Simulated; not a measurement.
# Al2LuSi2, PBE with spin-orbit coupling: a self-consistent calculation at fixed positions

Program: an electronic-structure code (development build), plane waves with its own PAW datasets. The cell is a known structure type with other elements put in, then strained and with its atoms displaced. It was generated, and needn't be a real material.

## Input

Lengths are in Å, energies in eV and positions fractional. Keys for the starting density, mixing and convergence are left out.

```yaml
crystal:
  lattice:
    - [4.01058, -0.079877, 0.044008]
    - [-2.074466, 3.710254, 0.088803]
    - [0.069978, 0.203457, 6.631514]
  atoms:
    - { symbol: Al, position: [0.335179, 0.676555, 0.640925] }
    - { symbol: Al, position: [0.659065, 0.32508, 0.359506] }
    - { symbol: Lu, position: [0.994378, 0.001938, 0.007956] }
    - { symbol: Si, position: [0.329351, 0.673974, 0.255749] }
    - { symbol: Si, position: [0.678658, 0.33935, 0.745396] }
kpoints:
  mp_grid: { grid: [5, 5, 3], shift: [0.5, 0.5, 0.5] }
magnetization:
  noncollinear: true
  spin_orbit: true
scf:
  occupations: { method: fermi_dirac, width: 0.0374 }
hamiltonian:
  pseudopotentials: { kind: paw_fr }
  xc: pbe
basis:
  ecutwfc: 420
```

## Result

- Free energy: -17097.5204 eV per cell, -3419.5041 eV per atom (its zero depends on the PAW datasets)
- Energy extrapolated to zero smearing: -17097.5163 eV per cell
- Valence electrons: 39
- k-points at the start of the run: 38
- Spin: spinor wavefunctions, with every site's spin moment under 0.01 μB

Electrons near each atom are the smooth valence density's integral over a sphere (radii in Å: Al 1.40, Lu 1.40, Si 1.40). The spheres may overlap, only waves up to 11 Å⁻¹ are summed, and the values aren't ionic charges.

| Atom | Electrons |
|---|---|
| Al 1 | 2.22 |
| Al 2 | 2.22 |
| Lu 3 | 22.88 |
| Si 4 | 3.59 |
| Si 5 | 3.55 |

Long-wave Fourier components of the smooth valence density, as its integral over the cell times exp(-iG·r), in electrons:

| h k l | d, Å | Re | Im |
|---|---|---|---|
| 0 0 1 | 6.621 | 19.7 | -1.13 |
| 0 1 0 | 3.663 | 16.4 | -0.15 |
| 1 -1 0 | 3.576 | 16.0 | 0.84 |
| 1 0 0 | 3.458 | 16.2 | 0.68 |
| 0 0 2 | 3.311 | 14.8 | -1.80 |
| 0 1 1 | 3.292 | 20.0 | -1.25 |
| 1 -1 -1 | 3.159 | 16.7 | 1.71 |
| 1 -1 1 | 3.135 | 19.3 | -0.03 |
| 1 0 1 | 3.129 | 16.5 | -0.17 |
| 0 1 -1 | 3.125 | 16.5 | 0.75 |
| 1 0 -1 | 3.006 | 18.7 | 1.41 |
| 0 1 2 | 2.535 | 16.1 | -1.74 |
| 1 0 2 | 2.452 | 15.3 | -0.99 |
| 1 -1 -2 | 2.441 | 15.3 | 2.20 |

This state isn't known to be the ground state.
